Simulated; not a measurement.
# Mg4Si2O10, a composed functional: a self-consistent calculation at fixed positions

Program: an electronic-structure code (development build), plane waves with its own PAW datasets. The cell is a known structure type with other elements put in, at an estimated volume. It was generated, and needn't be a real material.

## Input

Lengths are in Å, energies in eV and positions fractional. Keys for the starting density, mixing and convergence are left out.

```yaml
crystal:
  lattice:
    - [0.0, 5.42929, 0.0]
    - [5.42929, 0.0, 0.0]
    - [2.714645, 2.714645, -6.344658]
  atoms:
    - { symbol: Mg, position: [0.5, 0.5, 0.0] }
    - { symbol: Mg, position: [0.5, 0.0, 0.5] }
    - { symbol: Mg, position: [0.0, 0.5, 0.0] }
    - { symbol: Mg, position: [0.5, 0.5, 0.5] }
    - { symbol: Si, position: [0.875, 0.125, 0.75] }
    - { symbol: Si, position: [0.125, 0.875, 0.25] }
    - { symbol: O, position: [0.2963, 0.8077, 0.3846] }
    - { symbol: O, position: [0.8077, 0.8191, 0.8846] }
    - { symbol: O, position: [0.8191, 0.8077, 0.3846] }
    - { symbol: O, position: [0.8077, 0.2963, 0.8846] }
    - { symbol: O, position: [0.7037, 0.1923, 0.6154] }
    - { symbol: O, position: [0.1923, 0.7037, 0.1154] }
    - { symbol: O, position: [0.1809, 0.1923, 0.6154] }
    - { symbol: O, position: [0.1923, 0.1809, 0.1154] }
    - { symbol: O, position: [0.625, 0.375, 0.25] }
    - { symbol: O, position: [0.375, 0.625, 0.75] }
kpoints:
  mp_grid: { grid: [4, 4, 3], shift: [0.5, 0.5, 0.0] }
magnetization:
  spin_polarized: false
scf:
  occupations: { method: methfessel_paxton, width: 0.0495 }
  lower_state_search: "off"
hamiltonian:
  pseudopotentials: { kind: paw }
  xc: { exchange: r2scan, correlation: pbesol }
basis:
  ecutwfc: 500
```

## Result

- Free energy: -14704.8638 eV per cell, -919.0540 eV per atom (its zero depends on the PAW datasets)
- Energy extrapolated to zero smearing: -14704.8646 eV per cell
- Valence electrons: 108
- k-points at the start of the run: 16
- Spin: not polarised

Electrons near each atom are the smooth valence density's integral over a sphere (radii in Å: Mg 1.40, Si 1.40, O 0.95). The spheres may overlap, only waves up to 11 Å⁻¹ are summed, and the values aren't ionic charges.

| Atom | Electrons |
|---|---|
| Mg 1 | 9.56 |
| Mg 2 | 9.56 |
| Mg 3 | 9.56 |
| Mg 4 | 9.56 |
| Si 5 | 8.71 |
| Si 6 | 8.71 |
| O 7 | 5.86 |
| O 8 | 5.86 |
| O 9 | 5.86 |
| O 10 | 5.86 |
| O 11 | 5.86 |
| O 12 | 5.86 |
| O 13 | 5.86 |
| O 14 | 5.86 |
| O 15 | 5.63 |
| O 16 | 5.63 |

Long-wave Fourier components of the smooth valence density, as its integral over the cell times exp(-iG·r), in electrons:

| h k l | d, Å | Re | Im |
|---|---|---|---|
| 0 1 0 | 4.992 | -12.2 | 0.00 |
| 0 1 1 | 4.992 | -12.2 | 0.00 |
| 1 0 0 | 4.992 | -12.2 | 0.00 |
| 1 0 1 | 4.992 | 12.2 | 0.00 |
| 0 1 2 | 3.337 | -26.1 | 0.00 |
| 0 1 -1 | 3.337 | -26.1 | 0.00 |
| 1 0 2 | 3.337 | -26.1 | 0.00 |
| 1 0 -1 | 3.337 | 26.1 | 0.00 |
| 1 1 0 | 3.285 | 13.7 | 0.00 |
| 1 1 2 | 3.285 | -13.7 | 0.00 |
| 1 -1 1 | 3.285 | -13.7 | 0.00 |
| 1 -1 -1 | 3.285 | 13.7 | 0.00 |
| 0 0 2 | 3.172 | 22.0 | 0.00 |
| 0 2 1 | 2.715 | 9.99 | 0.00 |

This state isn't known to be the ground state.
